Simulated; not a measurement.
# Zr2Cr4, HSE06: a self-consistent calculation at fixed positions

Program: an electronic-structure code (development build), plane waves with its own PAW datasets. The cell matches entry 1524738 of the Crystallography Open Database, at 0.978 times its volume per atom.

## Input

Lengths are in Å, energies in eV and positions fractional. Keys for the starting density, mixing and convergence are left out.

```yaml
crystal:
  lattice:
    - [0.0, 3.580658, 3.580658]
    - [3.580658, 0.0, 3.580658]
    - [3.580658, 3.580658, 0.0]
  atoms:
    - { symbol: Zr, position: [0.0, 0.0, 0.0] }
    - { symbol: Zr, position: [0.25, 0.25, 0.25] }
    - { symbol: Cr, position: [0.625, 0.625, 0.625] }
    - { symbol: Cr, position: [0.125, 0.625, 0.625] }
    - { symbol: Cr, position: [0.625, 0.625, 0.125] }
    - { symbol: Cr, position: [0.625, 0.125, 0.625] }
kpoints:
  mp_grid: { grid: [3, 3, 3], shift: [0, 0, 0] }
magnetization:
  spin_polarized: false
scf:
  occupations: { method: methfessel_paxton, width: 0.1696 }
hamiltonian:
  pseudopotentials: { kind: paw }
  xc: hse06
basis:
  ecutwfc: 420
```

## Result

The hybrid ran on the mesh above. Its free energy and density were then corrected to a 4×4×4 mesh, by adding the change that a PBE run showed between the two meshes.

- Free energy: -21874.1783 eV per cell, -3645.6964 eV per atom (its zero depends on the PAW datasets)
- Valence electrons: 80
- k-points at the start of the run: 4
- Spin: not polarised

Electrons near each atom are the smooth valence density's integral over a sphere (radii in Å: Zr 1.40, Cr 1.40). The spheres may overlap, only waves up to 11 Å⁻¹ are summed, and the values aren't ionic charges.

| Atom | Electrons |
|---|---|
| Zr 1 | 10.09 |
| Zr 2 | 10.09 |
| Cr 3 | 13.71 |
| Cr 4 | 13.71 |
| Cr 5 | 13.71 |
| Cr 6 | 13.71 |

Long-wave Fourier components of the smooth valence density, as its integral over the cell times exp(-iG·r), in electrons:

| h k l | d, Å | Re | Im |
|---|---|---|---|
| 0 0 1 | 4.135 | -7.79 | 7.79 |
| 0 1 0 | 4.135 | -7.79 | 7.79 |
| 1 0 0 | 4.135 | -7.79 | 7.79 |
| 1 1 1 | 4.135 | -7.79 | -7.79 |
| 0 1 -1 | 2.532 | 9.40 | 0.00 |
| 1 0 -1 | 2.532 | 9.40 | 0.00 |
| 1 1 2 | 2.532 | 9.40 | 0.00 |
| 1 2 1 | 2.532 | 9.40 | 0.00 |
| 1 -1 0 | 2.532 | 9.40 | 0.00 |
| 2 1 1 | 2.532 | 9.40 | 0.00 |
| 0 1 2 | 2.159 | 13.6 | 13.6 |
| 0 2 1 | 2.159 | 13.6 | 13.6 |
| 1 0 2 | 2.159 | 13.6 | 13.6 |
| 1 2 2 | 2.159 | 13.6 | -13.6 |

This state isn't known to be the ground state.
